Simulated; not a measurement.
# Li4Co2Sn2S8, PBE: a self-consistent calculation at fixed positions

Program: an electronic-structure code (development build), plane waves with its own PAW datasets. The cell matches entry 4342512 of the Crystallography Open Database, at 1.049 times its volume per atom.

## Input

Lengths are in Å, energies in eV and positions fractional. Keys for the starting density, mixing and convergence are left out.

```yaml
crystal:
  lattice:
    - [6.445687, 0.0, 0.0]
    - [0.0, 6.826949, 0.0]
    - [0.001687, 0.0, 8.068692]
  atoms:
    - { symbol: Li, position: [0.296, 0.1626, 0.447] }
    - { symbol: Li, position: [0.796, 0.8374, 0.947] }
    - { symbol: Li, position: [0.308, 0.66, 0.207] }
    - { symbol: Li, position: [0.808, 0.34, 0.707] }
    - { symbol: Co, position: [0.7995, 0.32729, 0.2065] }
    - { symbol: Co, position: [0.2995, 0.67271, 0.7065] }
    - { symbol: Sn, position: [0.29901, 0.17253, 0.95221] }
    - { symbol: Sn, position: [0.79901, 0.82747, 0.45221] }
    - { symbol: S, position: [0.4287, 0.3297, 0.1985] }
    - { symbol: S, position: [0.9287, 0.6703, 0.6985] }
    - { symbol: S, position: [0.9231, 0.183, 0.9564] }
    - { symbol: S, position: [0.4231, 0.817, 0.4564] }
    - { symbol: S, position: [0.4177, 0.837, 0.9502] }
    - { symbol: S, position: [0.9177, 0.163, 0.4502] }
    - { symbol: S, position: [0.424, 0.342, 0.7082] }
    - { symbol: S, position: [0.924, 0.658, 0.2082] }
kpoints:
  mp_grid: { grid: [3, 3, 3], shift: [0.5, 0.5, 0.0] }
magnetization:
  spin_polarized: false
scf:
  occupations: { method: fermi_dirac }
  lower_state_search: "off"
hamiltonian:
  pseudopotentials: { kind: paw }
  xc: pbe
basis:
  ecutwfc: 420
```

## Result

- Free energy: -30345.0023 eV per cell, -1896.5626 eV per atom (its zero depends on the PAW datasets)
- Energy extrapolated to zero smearing: -30344.6233 eV per cell
- Valence electrons: 122
- k-points at the start of the run: 10
- Spin: not polarised

Electrons near each atom are the smooth valence density's integral over a sphere (radii in Å: Li 1.40, Co 1.39, Sn 1.40, S 1.32). The spheres may overlap, only waves up to 11 Å⁻¹ are summed, and the values aren't ionic charges.

| Atom | Electrons |
|---|---|
| Li 1 | 2.74 |
| Li 2 | 2.74 |
| Li 3 | 2.85 |
| Li 4 | 2.85 |
| Co 5 | 16.32 |
| Co 6 | 16.32 |
| Sn 7 | 12.36 |
| Sn 8 | 12.36 |
| S 9 | 5.36 |
| S 10 | 5.36 |
| S 11 | 5.34 |
| S 12 | 5.34 |
| S 13 | 5.34 |
| S 14 | 5.34 |
| S 15 | 5.32 |
| S 16 | 5.32 |

Long-wave Fourier components of the smooth valence density, as its integral over the cell times exp(-iG·r), in electrons:

| h k l | d, Å | Re | Im |
|---|---|---|---|
| 0 1 0 | 6.827 | -4.47 | 0.00 |
| 0 1 1 | 5.212 | -17.7 | -22.4 |
| 0 1 -1 | 5.212 | 17.7 | -22.4 |
| 1 0 1 | 5.037 | 25.1 | -18.7 |
| 1 0 -1 | 5.035 | -31.9 | -0.61 |
| 1 1 0 | 4.687 | 7.39 | -2.68 |
| 1 -1 0 | 4.687 | -7.39 | 2.68 |
| 1 1 1 | 4.053 | -11.7 | -7.14 |
| 1 -1 1 | 4.053 | -11.7 | -7.14 |
| 1 1 -1 | 4.052 | 4.82 | -12.3 |
| 1 -1 -1 | 4.052 | 4.82 | -12.3 |
| 0 0 2 | 4.034 | -8.18 | -3.07 |
| 0 1 2 | 3.473 | 31.8 | 20.8 |
| 0 1 -2 | 3.473 | 31.8 | -20.8 |

This state isn't known to be the ground state.
